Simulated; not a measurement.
# Si2Se4, PBE: a self-consistent calculation at fixed positions

Program: an electronic-structure code (development build), plane waves with its own PAW datasets. The cell is a known structure type with other elements put in, at an estimated volume. It was generated, and needn't be a real material.

## Input

Lengths are in Å, energies in eV and positions fractional. Keys for the starting density, mixing and convergence are left out.

```yaml
crystal:
  lattice:
    - [0.0, 5.427958, 0.0]
    - [5.427958, 0.0, 0.0]
    - [2.713979, 2.713979, -4.897118]
  atoms:
    - { symbol: Si, position: [0.5, 0.5, 0.0] }
    - { symbol: Se, position: [0.3882, 0.8944, 0.7436] }
    - { symbol: Se, position: [0.1056, 0.1318, 0.2564] }
    - { symbol: Se, position: [0.8682, 0.362, 0.7436] }
    - { symbol: Se, position: [0.638, 0.6118, 0.2564] }
    - { symbol: Si, position: [0.25, 0.75, 0.5] }
kpoints:
  mp_grid: { grid: [4, 4, 4], shift: [0.0, 0.0, 0.5] }
magnetization:
  spin_polarized: false
scf:
  occupations: { method: fermi_dirac }
  lower_state_search: "off"
hamiltonian:
  pseudopotentials: { kind: paw }
  xc: pbe
basis:
  ecutwfc: 420
```

## Result

- Free energy: -23150.1896 eV per cell, -3858.3649 eV per atom (its zero depends on the PAW datasets)
- Energy extrapolated to zero smearing: -23150.1896 eV per cell
- Valence electrons: 72
- k-points at the start of the run: 12
- Spin: not polarised

Electrons near each atom are the smooth valence density's integral over a sphere (radii in Å: Si 1.40, Se 1.40). The spheres may overlap, only waves up to 11 Å⁻¹ are summed, and the values aren't ionic charges.

| Atom | Electrons |
|---|---|
| Si 1 | 3.57 |
| Se 2 | 15.10 |
| Se 3 | 15.10 |
| Se 4 | 15.10 |
| Se 5 | 15.10 |
| Si 6 | 3.46 |

Long-wave Fourier components of the smooth valence density, as its integral over the cell times exp(-iG·r), in electrons:

| h k l | d, Å | Re | Im |
|---|---|---|---|
| 0 0 1 | 4.897 | -2.16 | 0.00 |
| 0 1 0 | 4.748 | -1.51 | -0.95 |
| 0 1 1 | 4.748 | -1.51 | 0.95 |
| 1 0 0 | 4.748 | -1.51 | 0.95 |
| 1 0 1 | 4.748 | -1.51 | -0.95 |
| 1 1 1 | 3.838 | -0.26 | 0.00 |
| 1 -1 0 | 3.838 | -0.26 | 0.00 |
| 1 1 0 | 3.021 | 2.11 | -43.4 |
| 1 1 2 | 3.021 | 2.11 | 43.4 |
| 1 -1 1 | 3.021 | 2.11 | -43.4 |
| 1 -1 -1 | 3.021 | 2.11 | 43.4 |
| 0 1 2 | 2.798 | -1.23 | 2.89 |
| 0 1 -1 | 2.798 | -1.23 | -2.89 |
| 1 0 2 | 2.798 | -1.23 | -2.89 |

This state isn't known to be the ground state.
